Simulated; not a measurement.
# SrMg, PBE: a self-consistent calculation at fixed positions

Program: an electronic-structure code (development build), plane waves with its own PAW datasets. The cell is disordered. It was generated, and needn't be a real material.

## Input

Lengths are in Å, energies in eV and positions fractional. Keys for the starting density, mixing and convergence are left out.

```yaml
crystal:
  lattice:
    - [3.737433, 0.598194, -0.252836]
    - [0.37073, 4.043419, -0.102177]
    - [-0.327142, -1.229016, 4.216664]
  atoms:
    - { symbol: Sr, position: [0.285503, 0.814369, 0.285675] }
    - { symbol: Mg, position: [0.797667, 0.248285, 0.823932] }
kpoints:
  mp_grid: { grid: [5, 5, 4], shift: [0.5, 0.0, 0.5] }
magnetization:
  spin_polarized: false
scf:
  occupations: { method: fermi_dirac }
  lower_state_search: "off"
hamiltonian:
  pseudopotentials: { kind: paw }
  xc: pbe
basis:
  ecutwfc: 420
```

## Result

- Free energy: -5467.2773 eV per cell, -2733.6387 eV per atom (its zero depends on the PAW datasets)
- Energy extrapolated to zero smearing: -5467.2468 eV per cell
- Valence electrons: 20
- k-points at the start of the run: 50
- Spin: not polarised

Electrons near each atom are the smooth valence density's integral over a sphere (radii in Å: Sr 1.40, Mg 1.40). The spheres may overlap, only waves up to 11 Å⁻¹ are summed, and the values aren't ionic charges.

| Atom | Electrons |
|---|---|
| Sr 1 | 8.11 |
| Mg 2 | 8.94 |

Long-wave Fourier components of the smooth valence density, as its integral over the cell times exp(-iG·r), in electrons:

| h k l | d, Å | Re | Im |
|---|---|---|---|
| 0 0 1 | 4.162 | 2.23 | 1.09 |
| 0 1 0 | 3.780 | 2.36 | -2.49 |
| 1 0 0 | 3.651 | 1.03 | 1.87 |
| 0 1 -1 | 3.288 | -11.5 | -2.48 |
| 1 1 0 | 2.947 | 10.3 | -4.64 |
| 1 0 -1 | 2.913 | 11.3 | 1.12 |
| 1 1 -1 | 2.854 | 2.91 | -2.70 |
| 1 0 1 | 2.603 | -8.23 | 6.22 |
| 0 1 1 | 2.478 | 8.68 | -4.93 |
| 1 -1 0 | 2.392 | -9.40 | 1.32 |
| 1 -1 1 | 2.170 | -4.09 | -1.45 |
| 1 1 1 | 2.118 | 2.02 | 2.54 |
| 0 1 -2 | 2.083 | -4.65 | 0.88 |
| 0 0 2 | 2.081 | -5.84 | 5.83 |

This state isn't known to be the ground state.
